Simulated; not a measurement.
# In4Tb8, r2SCAN +U: a self-consistent calculation at fixed positions

Program: an electronic-structure code (development build), plane waves with its own PAW datasets. The cell matches entry 1539393 of the Crystallography Open Database, at 0.970 times its volume per atom.

## Input

Lengths are in Å, energies in eV and positions fractional. Keys for the starting density, mixing and convergence are left out.

```yaml
crystal:
  lattice:
    - [2.65256658, 4.59438388, 0.0]
    - [-2.65256658, 4.59438388, 6.64131409]
    - [5.30513316, 0.0, 6.64131409]
  atoms:
    - { symbol: In, position: [0.375, 0.2917, 0.9583] }
    - { symbol: In, position: [0.875, 0.7917, 0.4583] }
    - { symbol: In, position: [0.12495, 0.20835, 0.54165] }
    - { symbol: In, position: [0.62495, 0.70835, 0.04165] }
    - { symbol: Tb, position: [0.125, 0.5417, 0.2083], spin: 6.0 }
    - { symbol: Tb, position: [0.625, 0.0417, 0.7083], spin: 6.0 }
    - { symbol: Tb, position: [0.37495, 0.95835, 0.29165], spin: 6.0 }
    - { symbol: Tb, position: [0.87495, 0.45835, 0.79165], spin: 6.0 }
    - { symbol: Tb, position: [0.0, 0.0, 0.0], spin: 6.0 }
    - { symbol: Tb, position: [0.5, 0.5, 0.5], spin: 6.0 }
    - { symbol: Tb, position: [0.25, 0.75, 0.75], spin: 6.0 }
    - { symbol: Tb, position: [0.75, 0.25, 0.25], spin: 6.0 }
kpoints:
  mp_grid: { grid: [4, 3, 3], shift: [0.0, 0.0, 0.0] }
magnetization:
  spin_polarized: true
scf:
  occupations: { method: fermi_dirac }
hamiltonian:
  pseudopotentials: { kind: paw }
  xc: r2scan
  hubbard: { projectors: atomic, sites: [{ species: Tb, l: f, u_eff: 4.17 }] }
basis:
  ecutwfc: 500
```

## Result

- Free energy: -102107.5708 eV per cell, -8508.9642 eV per atom (its zero depends on the PAW datasets)
- Energy extrapolated to zero smearing: -102107.4128 eV per cell
- Valence electrons: 204
- k-points at the start of the run: 19
- Spin: collinear

Electrons near each atom are the smooth valence density's integral over a sphere (radii in Å: In 1.40, Tb 1.40). The spheres may overlap, only waves up to 11 Å⁻¹ are summed, and the values aren't ionic charges. The spin moments are the program's own, from other spheres that don't overlap.

| Atom | Electrons | Spin moment, μB |
|---|---|---|
| In 1 | 11.63 | -0.11 |
| In 2 | 11.63 | -0.11 |
| In 3 | 11.63 | -0.11 |
| In 4 | 11.63 | -0.11 |
| Tb 5 | 16.74 | 6.29 |
| Tb 6 | 16.74 | 6.29 |
| Tb 7 | 16.74 | 6.29 |
| Tb 8 | 16.74 | 6.29 |
| Tb 9 | 16.73 | 6.53 |
| Tb 10 | 16.73 | 6.53 |
| Tb 11 | 16.72 | 6.49 |
| Tb 12 | 16.72 | 6.49 |

Long-wave Fourier components of the smooth valence density, as its integral over the cell times exp(-iG·r), in electrons:

| h k l | d, Å | Re | Im |
|---|---|---|---|
| 1 1 0 | 4.594 | 9.32 | 0.00 |
| 0 1 -1 | 4.594 | 9.30 | 0.02 |
| 1 0 1 | 4.594 | 9.30 | -0.02 |
| 1 0 -1 | 3.778 | 14.8 | 0.00 |
| 1 2 1 | 3.778 | -14.8 | 0.00 |
| 0 0 2 | 3.778 | -14.8 | 0.00 |
| 1 1 2 | 3.778 | 14.8 | 0.00 |
| 1 -1 0 | 3.778 | -14.8 | 0.00 |
| 0 2 0 | 3.778 | 14.8 | 0.00 |
| 0 2 2 | 3.321 | -33.2 | 0.00 |
| 1 3 2 | 2.691 | 76.2 | 0.00 |
| 1 -1 -2 | 2.691 | 76.2 | 0.00 |
| 1 -2 -1 | 2.691 | 76.2 | 0.01 |
| 0 1 3 | 2.691 | 76.2 | 0.01 |

This state isn't known to be the ground state. An open f shell has many self-consistent states, and a run often ends in a higher one.
